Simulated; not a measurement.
# Co6Tb2Ga4, PBE: a self-consistent calculation at fixed positions

Program: an electronic-structure code (development build), plane waves with its own PAW datasets. The cell matches entry 1524349 of the Crystallography Open Database, at 0.984 times its volume per atom.

## Input

Lengths are in Å, energies in eV and positions fractional. Keys for the starting density, mixing and convergence are left out.

```yaml
crystal:
  lattice:
    - [17.53354561, 0.0, 0.0]
    - [-4.3833864, 7.59224609, 0.0]
    - [0.0, 0.0, 4.04168818]
  atoms:
    - { symbol: Co, position: [0.25, 0.0, 0.5], spin: 3.0 }
    - { symbol: Co, position: [0.75, 0.0, 0.5], spin: 3.0 }
    - { symbol: Co, position: [0.25, 0.5, 0.5], spin: 3.0 }
    - { symbol: Co, position: [0.75, 0.5, 0.5], spin: 3.0 }
    - { symbol: Co, position: [0.0, 0.5, 0.5], spin: 3.0 }
    - { symbol: Co, position: [0.5, 0.5, 0.5], spin: 3.0 }
    - { symbol: Tb, position: [0.0, 0.0, 0.0], spin: 6.0 }
    - { symbol: Tb, position: [0.5, 0.0, 0.0], spin: 6.0 }
    - { symbol: Ga, position: [0.16665, 0.6667, 0.0] }
    - { symbol: Ga, position: [0.66665, 0.6667, 0.0] }
    - { symbol: Ga, position: [0.3333, 0.3333, 0.0] }
    - { symbol: Ga, position: [0.8333, 0.3333, 0.0] }
kpoints:
  mp_grid: { grid: [2, 3, 5], shift: [0.0, 0.5, 0.5] }
magnetization:
  spin_polarized: true
scf:
  occupations: { method: fermi_dirac, width: 0.0457 }
hamiltonian:
  pseudopotentials: { kind: paw }
  xc: pbe
basis:
  ecutwfc: 420
```

## Result

- Free energy: -65751.8334 eV per cell, -5479.3194 eV per atom (its zero depends on the PAW datasets)
- Energy extrapolated to zero smearing: -65751.7393 eV per cell
- Valence electrons: 192
- k-points at the start of the run: 12
- Spin: collinear
- Total spin moment of the cell: about -0.8 μB

Electrons near each atom are the smooth valence density's integral over a sphere (radii in Å: Co 1.39, Tb 1.40, Ga 1.40). The spheres may overlap, only waves up to 11 Å⁻¹ are summed, and the values aren't ionic charges. The spin moments are the program's own, from other spheres that don't overlap.

| Atom | Electrons | Spin moment, μB |
|---|---|---|
| Co 1 | 15.75 | -2.18 |
| Co 2 | 15.75 | -2.18 |
| Co 3 | 15.75 | -2.18 |
| Co 4 | 15.75 | -2.18 |
| Co 5 | 15.75 | -2.18 |
| Co 6 | 15.75 | -2.18 |
| Tb 7 | 16.59 | 5.53 |
| Tb 8 | 16.59 | 5.53 |
| Ga 9 | 11.53 | 0.09 |
| Ga 10 | 11.53 | 0.09 |
| Ga 11 | 11.53 | 0.09 |
| Ga 12 | 11.53 | 0.09 |

Long-wave Fourier components of the smooth valence density, as its integral over the cell times exp(-iG·r), in electrons:

| h k l | d, Å | Re | Im |
|---|---|---|---|
| 2 0 0 | 7.592 | -22.4 | -0.01 |
| 2 -1 0 | 7.592 | -22.4 | -0.01 |
| 0 1 0 | 7.592 | -22.4 | 0.00 |
| 4 -1 0 | 4.383 | 42.4 | 0.03 |
| 2 1 0 | 4.383 | 42.4 | 0.01 |
| 2 -2 0 | 4.383 | 42.4 | 0.01 |
| 0 0 1 | 4.042 | -16.1 | 0.00 |
| 4 0 0 | 3.796 | 89.7 | -0.01 |
| 4 -2 0 | 3.796 | 89.7 | -0.01 |
| 0 2 0 | 3.796 | 89.7 | 0.00 |
| 2 0 1 | 3.568 | 32.9 | -0.01 |
| 2 0 -1 | 3.568 | 32.9 | -0.01 |
| 2 -1 1 | 3.568 | 32.9 | -0.01 |
| 2 -1 -1 | 3.568 | 32.9 | -0.01 |

This state isn't known to be the ground state. An open f shell has many self-consistent states, and a run often ends in a higher one.
